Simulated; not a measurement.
# NiSnNd, PBE +U: a self-consistent calculation at fixed positions

Program: an electronic-structure code (development build), plane waves with its own PAW datasets. The cell is a known structure type with other elements put in, at an estimated volume. It was generated, and needn't be a real material.

## Input

Lengths are in Å, energies in eV and positions fractional. Keys for the starting density, mixing and convergence are left out.

```yaml
crystal:
  lattice:
    - [0.0, 3.22421734, 3.22421734]
    - [3.22421734, 0.0, 3.22421734]
    - [3.22421734, 3.22421734, 0.0]
  atoms:
    - { symbol: Ni, position: [0.0, 0.0, 0.0] }
    - { symbol: Sn, position: [0.25, 0.25, 0.25] }
    - { symbol: Nd, position: [0.75, 0.75, 0.75] }
kpoints:
  mp_grid: { grid: [5, 5, 5], shift: [0.0, 0.0, 0.0] }
magnetization:
  spin_polarized: true
scf:
  occupations: { method: fermi_dirac, width: 0.0109 }
hamiltonian:
  pseudopotentials: { kind: paw }
  xc: pbe
  hubbard:
    projectors: atomic
    sites:
      - { species: Nd, l: f, u_eff: 5.84 }
      - { species: Ni, l: d, u_eff: 2.61 }
basis:
  ecutwfc: 420
```

## Result

- Free energy: -19194.7352 eV per cell, -6398.2451 eV per atom (its zero depends on the PAW datasets)
- Energy extrapolated to zero smearing: -19194.7336 eV per cell
- Valence electrons: 46
- k-points at the start of the run: 63 (the crystal's symmetry wasn't imposed)
- Spin: collinear
- Total spin moment of the cell: about 3.5 μB

Electrons near each atom are the smooth valence density's integral over a sphere (radii in Å: Ni 1.38, Sn 1.40, Nd 1.40). The spheres may overlap, only waves up to 11 Å⁻¹ are summed, and the values aren't ionic charges. The spin moments are the program's own, from other spheres that don't overlap.

| Atom | Electrons | Spin moment, μB |
|---|---|---|
| Ni 1 | 17.72 | 0.10 |
| Sn 2 | 12.37 | 0.06 |
| Nd 3 | 11.59 | 3.04 |

Long-wave Fourier components of the smooth valence density, as the integral over the cell of the density times exp(-iG·r), in electrons:

| h k l | d, Å | Re | Im |
|---|---|---|---|
| 0 0 1 | 3.723 | 15.0 | -1.40 |
| 0 1 0 | 3.723 | 15.0 | -1.40 |
| 1 0 0 | 3.723 | 15.0 | -1.40 |
| 1 1 1 | 3.723 | 15.0 | 1.40 |
| 0 1 1 | 3.224 | -1.58 | 0.00 |
| 1 0 1 | 3.224 | -1.58 | 0.00 |
| 1 1 0 | 3.224 | -1.58 | 0.00 |
| 0 1 -1 | 2.280 | 21.9 | 0.00 |
| 1 0 -1 | 2.280 | 21.9 | 0.00 |
| 1 1 2 | 2.280 | 21.9 | 0.00 |
| 1 2 1 | 2.280 | 21.9 | 0.00 |
| 1 -1 0 | 2.280 | 21.9 | 0.00 |
| 2 1 1 | 2.280 | 21.9 | 0.00 |
| 0 1 2 | 1.944 | 10.2 | 2.09 |

This state isn't known to be the ground state. An open f shell has many self-consistent states, and a run often ends in a higher one.
